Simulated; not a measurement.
# YBaTa2S5, a composed functional: a self-consistent calculation at fixed positions

Program: an electronic-structure code (development build), plane waves with its own PAW datasets. The cell is a known structure type with other elements put in, then strained and with its atoms displaced. It was generated, and needn't be a real material.

## Input

Lengths are in Å, energies in eV and positions fractional. Keys for the starting density, mixing and convergence are left out.

```yaml
crystal:
  lattice:
    - [4.634543, 0.016149, -0.019607]
    - [0.016068, 4.622252, 0.018889]
    - [-0.037711, 0.036515, 9.083419]
  atoms:
    - { symbol: "Y", position: [0.986888, 0.008301, 0.496755] }
    - { symbol: Ba, position: [0.984456, 0.028589, 0.982223] }
    - { symbol: Ta, position: [0.512008, 0.488697, 0.255085] }
    - { symbol: Ta, position: [0.497999, 0.49926, 0.726221] }
    - { symbol: S, position: [0.489699, 0.480239, 0.996375] }
    - { symbol: S, position: [0.480234, 0.999539, 0.313939] }
    - { symbol: S, position: [0.532789, 0.97487, 0.679502] }
    - { symbol: S, position: [0.000561, 0.482013, 0.32736] }
    - { symbol: S, position: [0.994633, 0.505285, 0.670861] }
kpoints:
  mp_grid: { grid: [4, 4, 2], shift: [0.5, 0.0, 0.5] }
magnetization:
  spin_polarized: false
scf:
  occupations: { method: fermi_dirac }
  lower_state_search: "off"
hamiltonian:
  pseudopotentials: { kind: paw }
  xc: { exchange: r2scan, correlation: pbesol }
basis:
  ecutwfc: 500
```

## Result

- Free energy: -34309.9382 eV per cell, -3812.2154 eV per atom (its zero depends on the PAW datasets)
- Energy extrapolated to zero smearing: -34309.8504 eV per cell
- Valence electrons: 77
- k-points at the start of the run: 16
- Spin: not polarised

Electrons near each atom are the smooth valence density's integral over a sphere (radii in Å: Y 1.40, Ba 1.40, Ta 1.40, S 1.32). The spheres may overlap, only waves up to 11 Å⁻¹ are summed, and the values aren't ionic charges.

| Atom | Electrons |
|---|---|
| Y 1 | 8.83 |
| Ba 2 | 7.33 |
| Ta 3 | 11.43 |
| Ta 4 | 11.48 |
| S 5 | 5.59 |
| S 6 | 5.68 |
| S 7 | 5.75 |
| S 8 | 5.68 |
| S 9 | 5.71 |

Long-wave Fourier components of the smooth valence density, as its integral over the cell times exp(-iG·r), in electrons:

| h k l | d, Å | Re | Im |
|---|---|---|---|
| 0 0 1 | 9.083 | -7.67 | 0.65 |
| 1 0 0 | 4.634 | -9.63 | 2.04 |
| 0 1 0 | 4.622 | -9.86 | -2.41 |
| 0 0 2 | 4.542 | -11.2 | -0.63 |
| 1 0 -1 | 4.142 | -4.10 | -1.04 |
| 0 1 1 | 4.133 | -5.24 | -0.90 |
| 1 0 1 | 4.114 | -5.27 | -0.04 |
| 0 1 -1 | 4.106 | -2.11 | -1.46 |
| 1 1 0 | 3.284 | 14.7 | -0.09 |
| 1 -1 0 | 3.261 | 14.6 | 1.57 |
| 1 0 -2 | 3.257 | 20.3 | -2.74 |
| 0 1 2 | 3.253 | 20.7 | 1.52 |
| 1 0 2 | 3.230 | 21.6 | 2.71 |
| 0 1 -2 | 3.226 | 18.6 | -3.49 |

This state isn't known to be the ground state.
